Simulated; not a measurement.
# Cu2Ce2Sn2, PBE +U: a self-consistent calculation at fixed positions

Program: an electronic-structure code (development build), plane waves with its own PAW datasets. The cell is strained, with displaced atoms. It was generated, and needn't be a real material.

## Input

Lengths are in Å, energies in eV and positions fractional. Keys for the starting density, mixing and convergence are left out.

```yaml
crystal:
  lattice:
    - [2.395209, 4.115159, 0.02671]
    - [-2.308783, 4.065261, 0.041203]
    - [-0.024873, 0.067288, 7.562245]
  atoms:
    - { symbol: Cu, position: [0.361694, 0.28591, 0.262568] }
    - { symbol: Cu, position: [0.642786, 0.676468, 0.761141] }
    - { symbol: Ce, position: [0.975974, 0.016533, 0.992883] }
    - { symbol: Ce, position: [0.023028, 0.004987, 0.48707] }
    - { symbol: Sn, position: [0.346914, 0.349564, 0.726754] }
    - { symbol: Sn, position: [0.638389, 0.671683, 0.229671] }
kpoints:
  mp_grid: { grid: [5, 5, 3], shift: [0.0, 0.5, 0.0] }
magnetization:
  spin_polarized: true
scf:
  occupations: { method: gaussian, width: 0.0273 }
hamiltonian:
  pseudopotentials: { kind: paw }
  xc: pbe
  hubbard:
    projectors: atomic
    sites:
      - { species: Ce, l: f, u: 7.5, j: 0.75 }
      - { species: Cu, l: d, u: 2.75, j: 0.67 }
basis:
  ecutwfc: 420
```

## Result

- Free energy: -38450.8939 eV per cell, -6408.4823 eV per atom (its zero depends on the PAW datasets)
- Energy extrapolated to zero smearing: -38450.8936 eV per cell
- Valence electrons: 90
- k-points at the start of the run: 38
- Spin: collinear
- Total spin moment of the cell: about 2.1 μB

Electrons near each atom are the smooth valence density's integral over a sphere (radii in Å: Cu 1.40, Ce 1.40, Sn 1.40). The spheres may overlap, only waves up to 11 Å⁻¹ are summed, and the values aren't ionic charges. The spin moments are the program's own, from other spheres that don't overlap.

| Atom | Electrons | Spin moment, μB |
|---|---|---|
| Cu 1 | 18.51 | 0.00 |
| Cu 2 | 18.47 | 0.00 |
| Ce 3 | 9.27 | 1.02 |
| Ce 4 | 9.29 | 1.00 |
| Sn 5 | 12.38 | -0.01 |
| Sn 6 | 12.43 | -0.01 |

Long-wave Fourier components of the smooth valence density, as its integral over the cell times exp(-iG·r), in electrons:

| h k l | d, Å | Re | Im |
|---|---|---|---|
| 0 0 1 | 7.561 | -0.37 | -0.38 |
| 1 0 0 | 4.115 | -19.6 | -0.24 |
| 1 1 0 | 4.089 | -10.3 | -2.49 |
| 0 1 0 | 4.040 | -8.15 | -1.50 |
| 0 0 2 | 3.781 | -37.8 | 1.05 |
| 1 1 1 | 3.623 | 9.44 | -0.16 |
| 1 0 1 | 3.619 | -9.33 | 6.47 |
| 1 0 -1 | 3.610 | 9.60 | 4.82 |
| 0 1 1 | 3.585 | -13.4 | -0.79 |
| 1 1 -1 | 3.571 | -8.72 | -6.06 |
| 0 1 -1 | 3.542 | 13.5 | 8.64 |
| 1 1 2 | 2.800 | 27.6 | 1.30 |
| 1 0 2 | 2.788 | 34.2 | 0.92 |
| 0 1 2 | 2.780 | 25.2 | 1.81 |

This state isn't known to be the ground state. An open f shell has many self-consistent states, and a run often ends in a higher one.
